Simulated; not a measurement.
# Ga2HBa, a composed functional: a self-consistent calculation at fixed positions

Program: an electronic-structure code (development build), plane waves with its own PAW datasets. The cell is a known structure type with other elements put in, then strained and with its atoms displaced. It was generated, and needn't be a real material.

## Input

Lengths are in Å, energies in eV and positions fractional. Keys for the starting density, mixing and convergence are left out.

```yaml
crystal:
  lattice:
    - [4.570861, -0.009365, -0.019813]
    - [-2.293541, 3.810431, -0.035614]
    - [-0.023414, -0.062113, 5.198955]
  atoms:
    - { symbol: Ga, position: [0.701353, 0.372616, 0.582471] }
    - { symbol: H, position: [0.625002, 0.352367, 0.921652] }
    - { symbol: Ga, position: [0.362324, 0.641545, 0.458768] }
    - { symbol: Ba, position: [0.025523, 0.995318, 0.005259] }
kpoints:
  mp_grid: { grid: [5, 5, 4], shift: [0.0, 0.0, 0.0] }
magnetization:
  spin_polarized: false
scf:
  occupations: { method: fermi_dirac, width: 0.0544 }
  lower_state_search: "off"
hamiltonian:
  pseudopotentials: { kind: paw }
  xc: { exchange: r2scan, correlation: pbe }
basis:
  ecutwfc: 500
```

## Result

- Free energy: -13560.5284 eV per cell, -3390.1321 eV per atom (its zero depends on the PAW datasets)
- Energy extrapolated to zero smearing: -13560.5099 eV per cell
- Valence electrons: 37
- k-points at the start of the run: 51
- Spin: not polarised

Electrons near each atom are the smooth valence density's integral over a sphere (radii in Å: Ga 1.40, H 0.66, Ba 1.40). The spheres may overlap, only waves up to 11 Å⁻¹ are summed, and the values aren't ionic charges.

| Atom | Electrons |
|---|---|
| Ga 1 | 12.02 |
| H 2 | 0.68 |
| Ga 3 | 11.95 |
| Ba 4 | 7.35 |

Long-wave Fourier components of the smooth valence density, as its integral over the cell times exp(-iG·r), in electrons:

| h k l | d, Å | Re | Im |
|---|---|---|---|
| 0 0 1 | 5.198 | -13.4 | 2.87 |
| 1 -1 0 | 3.926 | -1.95 | -0.68 |
| 1 0 0 | 3.911 | -5.44 | 1.73 |
| 0 1 0 | 3.805 | -9.20 | 0.12 |
| 1 0 -1 | 3.155 | 18.0 | -0.83 |
| 1 -1 1 | 3.140 | 15.8 | -4.98 |
| 1 -1 -1 | 3.126 | 2.22 | -1.19 |
| 0 1 -1 | 3.106 | 8.99 | 0.43 |
| 1 0 1 | 3.095 | 4.78 | -1.10 |
| 0 1 1 | 3.036 | 19.5 | -3.60 |
| 0 0 2 | 2.599 | 14.3 | -2.67 |
| 2 -1 0 | 2.285 | 16.1 | -5.43 |
| 1 -2 0 | 2.222 | 15.7 | -1.60 |
| 1 1 0 | 2.214 | 16.2 | -3.65 |

This state isn't known to be the ground state.
